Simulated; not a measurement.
# Ga3LaPd2, HSE06: a self-consistent calculation at fixed positions

Program: an electronic-structure code (development build), plane waves with its own PAW datasets. The cell is strained, with displaced atoms. It was generated, and needn't be a real material.

## Input

Lengths are in Å, energies in eV and positions fractional. Keys for the starting density, mixing and convergence are left out.

```yaml
crystal:
  lattice:
    - [5.454786, 0.029919, -0.01246]
    - [-2.701482, 4.734376, -0.026123]
    - [-0.009787, -0.029342, 4.261662]
  atoms:
    - { symbol: Ga, position: [0.457374, 0.976082, 0.537958], spin: 0.0 }
    - { symbol: Ga, position: [0.543199, 0.543325, 0.544718], spin: 0.0 }
    - { symbol: Ga, position: [0.996338, 0.499319, 0.473745], spin: 0.0 }
    - { symbol: La, position: [0.998189, 0.990195, 0.91531], spin: 0.0 }
    - { symbol: Pd, position: [0.300139, 0.654309, 0.96082], spin: 1.0 }
    - { symbol: Pd, position: [0.673448, 0.353552, 0.97902], spin: 1.0 }
kpoints:
  mp_grid: { grid: [2, 2, 3], shift: [0, 0, 0] }
magnetization:
  spin_polarized: true
scf:
  occupations: { method: cold, width: 0.0301 }
hamiltonian:
  pseudopotentials: { kind: paw }
  xc: hse06
basis:
  ecutwfc: 420
```

## Result

The hybrid ran on the mesh above. Its free energy and density were then corrected to a 4×4×4 mesh, by adding the change that a PBE run showed between the two meshes.

- Free energy: -31559.7567 eV per cell, -5259.9595 eV per atom (its zero depends on the PAW datasets)
- Valence electrons: 86
- k-points at the start of the run: 8
- Spin: collinear, with every site's spin moment under 0.01 μB

Electrons near each atom are the smooth valence density's integral over a sphere (radii in Å: Ga 1.40, La 1.40, Pd 1.40). The spheres may overlap, only waves up to 11 Å⁻¹ are summed, and the values aren't ionic charges.

| Atom | Electrons |
|---|---|
| Ga 1 | 12.26 |
| Ga 2 | 12.31 |
| Ga 3 | 12.24 |
| La 4 | 8.20 |
| Pd 5 | 17.60 |
| Pd 6 | 17.52 |

Long-wave Fourier components of the smooth valence density, as its integral over the cell times exp(-iG·r), in electrons:

| h k l | d, Å | Re | Im |
|---|---|---|---|
| 1 0 0 | 4.752 | -14.8 | -0.58 |
| 0 1 0 | 4.749 | -21.3 | 5.46 |
| 1 -1 0 | 4.708 | -19.4 | -3.53 |
| 0 0 1 | 4.261 | 2.73 | 12.4 |
| 0 1 -1 | 3.193 | 0.97 | -4.17 |
| 1 0 -1 | 3.190 | 1.35 | 4.94 |
| 1 -1 1 | 3.164 | 0.08 | 1.09 |
| 1 0 1 | 3.156 | 3.93 | -6.35 |
| 1 -1 -1 | 3.155 | 1.17 | -2.12 |
| 0 1 1 | 3.150 | -3.80 | -2.67 |
| 1 1 0 | 2.751 | 15.2 | -6.77 |
| 2 -1 0 | 2.727 | 15.2 | 9.11 |
| 1 -2 0 | 2.725 | 16.2 | 0.56 |
| 2 0 0 | 2.376 | 10.8 | -1.80 |

This state isn't known to be the ground state.
